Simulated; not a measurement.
# K2PtBr5, r2SCAN: a self-consistent calculation at fixed positions

Program: an electronic-structure code (development build), plane waves with its own PAW datasets. The cell is a crystal's, with a point defect. It was generated, and needn't be a real material.

## Input

Lengths are in Å, energies in eV and positions fractional. Keys for the starting density, mixing and convergence are left out.

```yaml
crystal:
  lattice:
    - [0.004703, 5.000483, 5.059774]
    - [4.948235, 0.099642, 4.964835]
    - [5.066307, 5.023616, -0.018429]
  atoms:
    - { symbol: K, position: [0.251111, 0.24867, 0.248025] }
    - { symbol: K, position: [0.759665, 0.744429, 0.755447] }
    - { symbol: Pt, position: [0.996313, 0.96933, 0.052715] }
    - { symbol: Br, position: [0.732592, 0.23851, 0.272084] }
    - { symbol: Br, position: [0.215842, 0.770186, 0.757726] }
    - { symbol: Br, position: [0.776458, 0.236346, 0.741993] }
    - { symbol: Br, position: [0.186823, 0.276808, 0.784394] }
    - { symbol: Br, position: [0.735015, 0.766295, 0.260277] }
kpoints:
  mp_grid: { grid: [3, 3, 3], shift: [0.0, 0.0, 0.0] }
magnetization:
  spin_polarized: false
scf:
  occupations: { method: fermi_dirac }
hamiltonian:
  pseudopotentials: { kind: paw }
  xc: r2scan
total_charge: 2
basis:
  ecutwfc: 500
```

## Result

- Free energy: -29600.4932 eV per cell, -3700.0617 eV per atom (its zero depends on the PAW datasets)
- Energy extrapolated to zero smearing: -29600.3829 eV per cell
- Valence electrons: 69
- k-points at the start of the run: 14
- Spin: not polarised

Electrons near each atom are the smooth valence density's integral over a sphere (radii in Å: K 1.40, Pt 1.40, Br 1.40). The spheres may overlap, only waves up to 11 Å⁻¹ are summed, and the values aren't ionic charges.

| Atom | Electrons |
|---|---|
| K 1 | 7.77 |
| K 2 | 7.79 |
| Pt 3 | 16.81 |
| Br 4 | 5.96 |
| Br 5 | 5.93 |
| Br 6 | 5.79 |
| Br 7 | 5.93 |
| Br 8 | 6.04 |

Long-wave Fourier components of the smooth valence density, as its integral over the cell times exp(-iG·r), in electrons:

| h k l | d, Å | Re | Im |
|---|---|---|---|
| 0 0 1 | 5.829 | 15.0 | 0.45 |
| 1 1 1 | 5.802 | 15.4 | 3.68 |
| 1 0 0 | 5.793 | 18.8 | 6.25 |
| 0 1 0 | 5.649 | 16.0 | -2.49 |
| 1 1 0 | 5.020 | 5.21 | 3.15 |
| 0 1 1 | 5.003 | 4.98 | -2.99 |
| 1 0 1 | 4.961 | 15.0 | -1.45 |
| 1 0 -1 | 3.585 | 12.8 | -1.35 |
| 1 1 2 | 3.567 | 18.8 | -6.55 |
| 2 1 1 | 3.557 | 20.2 | -1.06 |
| 1 2 1 | 3.504 | 12.7 | 2.21 |
| 0 1 -1 | 3.501 | 18.2 | 6.70 |
| 1 -1 0 | 3.479 | 19.3 | -0.46 |
| 0 1 2 | 3.051 | 9.80 | -2.59 |

This state isn't known to be the ground state.
